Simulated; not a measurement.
# Pd6O4Li2, PBE: a self-consistent calculation at fixed positions

Program: an electronic-structure code (development build), plane waves with its own PAW datasets. The cell is a known structure type with other elements put in, at an estimated volume. It was generated, and needn't be a real material.

## Input

Lengths are in Å, energies in eV and positions fractional. Keys for the starting density, mixing and convergence are left out.

```yaml
crystal:
  lattice:
    - [0.0, 0.0, 5.3430568]
    - [5.60579976, 0.0, 0.0]
    - [2.80289988, 4.66602609, -2.6715289]
  atoms:
    - { symbol: Pd, position: [0.5, 0.0, 0.5] }
    - { symbol: Pd, position: [0.0, 0.0, 0.5] }
    - { symbol: Pd, position: [0.0, 0.5, 0.5] }
    - { symbol: Pd, position: [0.5, 0.5, 0.5] }
    - { symbol: O, position: [0.0945, 0.2323, 0.189] }
    - { symbol: O, position: [0.9055, 0.7677, 0.811] }
    - { symbol: O, position: [0.4055, 0.4213, 0.811] }
    - { symbol: O, position: [0.5945, 0.5787, 0.189] }
    - { symbol: Pd, position: [0.0, 0.0, 0.0] }
    - { symbol: Pd, position: [0.5, 0.0, 0.0] }
    - { symbol: Li, position: [0.25, 0.5, 0.0] }
    - { symbol: Li, position: [0.75, 0.5, 0.0] }
kpoints:
  mp_grid: { grid: [4, 4, 4], shift: [0.0, 0.0, 0.5] }
magnetization:
  spin_polarized: false
scf:
  occupations: { method: gaussian, width: 0.1159 }
hamiltonian:
  pseudopotentials: { kind: paw }
  xc: pbe
basis:
  ecutwfc: 420
```

## Result

- Free energy: -44514.0507 eV per cell, -3709.5042 eV per atom (its zero depends on the PAW datasets)
- Energy extrapolated to zero smearing: -44514.0415 eV per cell
- Valence electrons: 138
- k-points at the start of the run: 17
- Spin: not polarised

Electrons near each atom are the smooth valence density's integral over a sphere (radii in Å: Pd 1.40, O 0.95, Li 1.40). The spheres may overlap, only waves up to 11 Å⁻¹ are summed, and the values aren't ionic charges.

| Atom | Electrons |
|---|---|
| Pd 1 | 17.48 |
| Pd 2 | 17.48 |
| Pd 3 | 17.48 |
| Pd 4 | 17.48 |
| O 5 | 5.70 |
| O 6 | 5.70 |
| O 7 | 5.70 |
| O 8 | 5.70 |
| Pd 9 | 17.41 |
| Pd 10 | 17.41 |
| Li 11 | 4.40 |
| Li 12 | 4.40 |

Long-wave Fourier components of the smooth valence density, as its integral over the cell times exp(-iG·r), in electrons:

| h k l | d, Å | Re | Im |
|---|---|---|---|
| 0 1 0 | 4.805 | 17.0 | 0.00 |
| 0 1 1 | 4.805 | 17.0 | 0.00 |
| 0 0 1 | 4.666 | -17.0 | 0.00 |
| 1 1 1 | 2.978 | -14.1 | 0.00 |
| 1 1 -1 | 2.978 | 14.1 | 0.00 |
| 1 -1 -2 | 2.978 | -14.1 | 0.00 |
| 1 -1 0 | 2.978 | 14.1 | 0.00 |
| 0 2 1 | 2.803 | -27.4 | 0.00 |
| 0 1 2 | 2.720 | 19.2 | 0.00 |
| 0 1 -1 | 2.720 | 19.2 | 0.00 |
| 2 0 -1 | 2.671 | -8.42 | 0.00 |
| 0 2 0 | 2.403 | 56.7 | 0.00 |
| 0 2 2 | 2.403 | 56.7 | 0.00 |
| 1 2 0 | 2.399 | -6.77 | 0.00 |

This state isn't known to be the ground state.
